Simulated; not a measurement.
# MnAuSb, BLYP: a self-consistent calculation at fixed positions

Program: an electronic-structure code (development build), plane waves with its own PAW datasets. The cell is strained, with displaced atoms. It was generated, and needn't be a real material.

## Input

Lengths are in Å, energies in eV and positions fractional. Keys for the starting density, mixing and convergence are left out.

```yaml
crystal:
  lattice:
    - [-0.101243, 3.284763, 3.312307]
    - [3.177775, -0.029516, 3.240579]
    - [3.201981, 3.237242, -0.053722]
  atoms:
    - { symbol: Mn, position: [0.501958, 0.482626, 0.534874] }
    - { symbol: Au, position: [0.211488, 0.249174, 0.311785] }
    - { symbol: Sb, position: [0.022444, 0.960126, 0.982078] }
kpoints:
  mp_grid: { grid: [5, 5, 5], shift: [0.5, 0.0, 0.0] }
magnetization:
  spin_polarized: false
scf:
  occupations: { method: fermi_dirac }
  lower_state_search: "off"
hamiltonian:
  pseudopotentials: { kind: paw }
  xc: blyp
basis:
  ecutwfc: 420
```

## Result

- Free energy: -23580.8044 eV per cell, -7860.2681 eV per atom (its zero depends on the PAW datasets)
- Energy extrapolated to zero smearing: -23580.6344 eV per cell
- Valence electrons: 49
- k-points at the start of the run: 63
- Spin: not polarised

Electrons near each atom are the smooth valence density's integral over a sphere (radii in Å: Mn 1.40, Au 1.40, Sb 1.40). The spheres may overlap, only waves up to 11 Å⁻¹ are summed, and the values aren't ionic charges.

| Atom | Electrons |
|---|---|
| Mn 1 | 14.04 |
| Au 2 | 17.98 |
| Sb 3 | 13.11 |

Long-wave Fourier components of the smooth valence density, as its integral over the cell times exp(-iG·r), in electrons:

| h k l | d, Å | Re | Im |
|---|---|---|---|
| 1 0 0 | 3.864 | 2.02 | -15.0 |
| 0 0 1 | 3.790 | -6.31 | -9.11 |
| 0 1 0 | 3.753 | -1.46 | -12.5 |
| 1 1 1 | 3.707 | 0.47 | 17.3 |
| 1 1 0 | 3.301 | 8.14 | -0.99 |
| 1 0 1 | 3.275 | 7.68 | -0.94 |
| 0 1 1 | 3.238 | 8.02 | 6.78 |
| 1 0 -1 | 2.357 | 22.6 | 5.39 |
| 2 1 1 | 2.331 | 24.4 | 0.29 |
| 1 -1 0 | 2.330 | 23.6 | -1.59 |
| 0 1 -1 | 2.320 | 23.2 | 7.14 |
| 1 1 2 | 2.276 | 21.8 | -4.99 |
| 1 2 1 | 2.269 | 23.0 | 1.78 |
| 2 1 0 | 2.014 | -5.05 | 5.36 |

This state isn't known to be the ground state.
